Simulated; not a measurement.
# N2Ni4, PBE +U: a self-consistent calculation at fixed positions

Program: an electronic-structure code (development build), plane waves with its own PAW datasets. The cell is a known structure type with other elements put in, at an estimated volume. It was generated, and needn't be a real material.

## Input

Lengths are in Å, energies in eV and positions fractional. Keys for the starting density, mixing and convergence are left out.

```yaml
crystal:
  lattice:
    - [0.0, 3.002691, 3.002691]
    - [3.002691, 0.0, 3.002691]
    - [3.002691, 3.002691, 0.0]
  atoms:
    - { symbol: "N", position: [0.0, 0.0, 0.0] }
    - { symbol: "N", position: [0.25, 0.25, 0.25] }
    - { symbol: Ni, position: [0.625, 0.625, 0.625] }
    - { symbol: Ni, position: [0.125, 0.625, 0.625] }
    - { symbol: Ni, position: [0.625, 0.625, 0.125] }
    - { symbol: Ni, position: [0.625, 0.125, 0.625] }
kpoints:
  mp_grid: { grid: [5, 5, 5], shift: [0.0, 0.0, 0.0] }
magnetization:
  spin_polarized: false
scf:
  occupations: { method: fermi_dirac, width: 0.0775 }
  lower_state_search: "off"
hamiltonian:
  pseudopotentials: { kind: paw }
  xc: pbe
  hubbard:
    projectors: all-electron-ortho-atomic
    sites: [{ species: Ni, l: d, u_eff: 3.97 }]
basis:
  ecutwfc: 420
```

## Result

- Free energy: -24106.2338 eV per cell, -4017.7056 eV per atom (its zero depends on the PAW datasets)
- Energy extrapolated to zero smearing: -24106.1752 eV per cell
- Valence electrons: 82
- k-points at the start of the run: 10
- Spin: not polarised

Electrons near each atom are the smooth valence density's integral over a sphere (radii in Å: N 1.02, Ni 1.38). The spheres may overlap, only waves up to 11 Å⁻¹ are summed, and the values aren't ionic charges.

| Atom | Electrons |
|---|---|
| N 1 | 4.31 |
| N 2 | 4.31 |
| Ni 3 | 18.87 |
| Ni 4 | 18.87 |
| Ni 5 | 18.87 |
| Ni 6 | 18.87 |

Eigenvalues of the Hubbard occupation matrices (for one spin):

- Ni 3 3d: 0.82 0.82 0.93 0.94 0.94
- Ni 4 3d: 0.82 0.82 0.93 0.94 0.94
- Ni 5 3d: 0.82 0.82 0.93 0.94 0.94
- Ni 6 3d: 0.82 0.82 0.93 0.94 0.94

Long-wave Fourier components of the smooth valence density, as its integral over the cell times exp(-iG·r), in electrons:

| h k l | d, Å | Re | Im |
|---|---|---|---|
| 0 0 1 | 3.467 | -16.9 | 16.9 |
| 0 1 0 | 3.467 | -16.9 | 16.9 |
| 1 0 0 | 3.467 | -16.9 | 16.9 |
| 1 1 1 | 3.467 | -16.9 | -16.9 |
| 0 1 -1 | 2.123 | 4.35 | 0.00 |
| 1 0 -1 | 2.123 | 4.35 | 0.00 |
| 1 1 2 | 2.123 | 4.35 | 0.00 |
| 1 2 1 | 2.123 | 4.35 | 0.00 |
| 1 -1 0 | 2.123 | 4.35 | 0.00 |
| 2 1 1 | 2.123 | 4.35 | 0.00 |
| 1 1 -1 | 1.811 | 15.2 | -15.2 |
| 1 2 0 | 1.811 | 15.2 | 15.2 |
| 2 1 0 | 1.811 | 15.2 | 15.2 |
| 2 2 1 | 1.811 | 15.2 | -15.2 |

This state isn't known to be the ground state.
